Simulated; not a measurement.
# B13N2, a composed functional: a self-consistent calculation at fixed positions

Program: an electronic-structure code (development build), plane waves with its own PAW datasets. The cell is a slab in vacuum. It was generated, and needn't be a real material.

## Input

Lengths are in Å, energies in eV and positions fractional. Keys for the starting density, mixing and convergence are left out.

```yaml
crystal:
  lattice:
    - [5.024915, 0.0, 0.0]
    - [2.223578, -4.502582, 0.0]
    - [0.0, 0.0, 20.96533875]
  atoms:
    - { symbol: B, position: [0.341389, 0.332774, 0.48312357] }
    - { symbol: B, position: [0.508013, 0.97344, 0.57893559] }
    - { symbol: B, position: [0.983074, 0.520704, 0.59456892] }
    - { symbol: B, position: [0.794863, 0.839234, 0.40816941] }
    - { symbol: B, position: [0.472196, 0.963538, 0.49527366] }
    - { symbol: B, position: [0.952384, 0.485035, 0.49089029] }
    - { symbol: B, position: [0.156571, 0.052362, 0.45974097] }
    - { symbol: B, position: [0.288314, 0.847708, 0.54506118] }
    - { symbol: B, position: [0.831719, 0.257074, 0.54657867] }
    - { symbol: B, position: [0.03088, 0.009468, 0.40543108] }
    - { symbol: B, position: [0.585883, 0.224404, 0.54261468] }
    - { symbol: B, position: [0.200632, 0.575151, 0.54320795] }
    - { symbol: "N", position: [0.422758, 0.422203, 0.42442971] }
    - { symbol: "N", position: [0.711303, 0.782936, 0.46954504] }
    - { symbol: B, position: [0.57847, 0.571372, 0.43788729] }
kpoints:
  mp_grid: { grid: [4, 4, 1], shift: [0.5, 0.0, 0.0] }
magnetization:
  spin_polarized: false
scf:
  occupations: { method: cold, width: 0.0386 }
  lower_state_search: "off"
hamiltonian:
  pseudopotentials: { kind: paw }
  xc: { exchange: { slater: 0.59, rpw86: 0.41 }, correlation: pbe }
efield:
  axis: 3
  dipole_correction: true
  amplitude: 0.095
basis:
  ecutwfc: 420
```

## Result

- Free energy: -2696.9409 eV per cell, -179.7961 eV per atom (its zero depends on the PAW datasets)
- Energy extrapolated to zero smearing: -2696.9404 eV per cell
- Valence electrons: 49
- k-points at the start of the run: 8
- Spin: not polarised

Electrons near each atom are the smooth valence density's integral over a sphere (radii in Å: B 1.15, N 1.02). The spheres may overlap, only waves up to 11 Å⁻¹ are summed, and the values aren't ionic charges.

| Atom | Electrons |
|---|---|
| B 1 | 4.24 |
| B 2 | 2.96 |
| B 3 | 2.49 |
| B 4 | 3.21 |
| B 5 | 4.98 |
| B 6 | 3.51 |
| B 7 | 3.56 |
| B 8 | 3.35 |
| B 9 | 3.23 |
| B 10 | 3.04 |
| B 11 | 3.93 |
| B 12 | 3.56 |
| N 13 | 5.24 |
| N 14 | 5.77 |
| B 15 | 3.75 |

Long-wave Fourier components of the smooth valence density, as its integral over the cell times exp(-iG·r), in electrons:

| h k l | d, Å | Re | Im |
|---|---|---|---|
| 0 0 1 | 20.965 | -45.0 | -2.59 |
| 0 0 2 | 10.483 | 34.2 | 4.37 |
| 0 0 3 | 6.988 | -20.6 | -4.88 |
| 0 0 4 | 5.241 | 7.96 | 4.22 |
| 1 0 0 | 4.505 | -4.75 | 0.35 |
| 0 1 0 | 4.503 | -0.99 | 1.32 |
| 1 0 1 | 4.405 | 5.16 | 0.65 |
| 1 0 -1 | 4.405 | 4.16 | -1.11 |
| 0 1 1 | 4.402 | 1.64 | -1.18 |
| 0 1 -1 | 4.402 | 0.17 | -1.08 |
| 1 1 0 | 4.267 | -3.59 | 2.26 |
| 0 0 5 | 4.193 | 0.90 | -2.87 |
| 1 1 1 | 4.181 | 4.50 | -3.59 |
| 1 1 -1 | 4.181 | 2.63 | -0.13 |

This state isn't known to be the ground state.
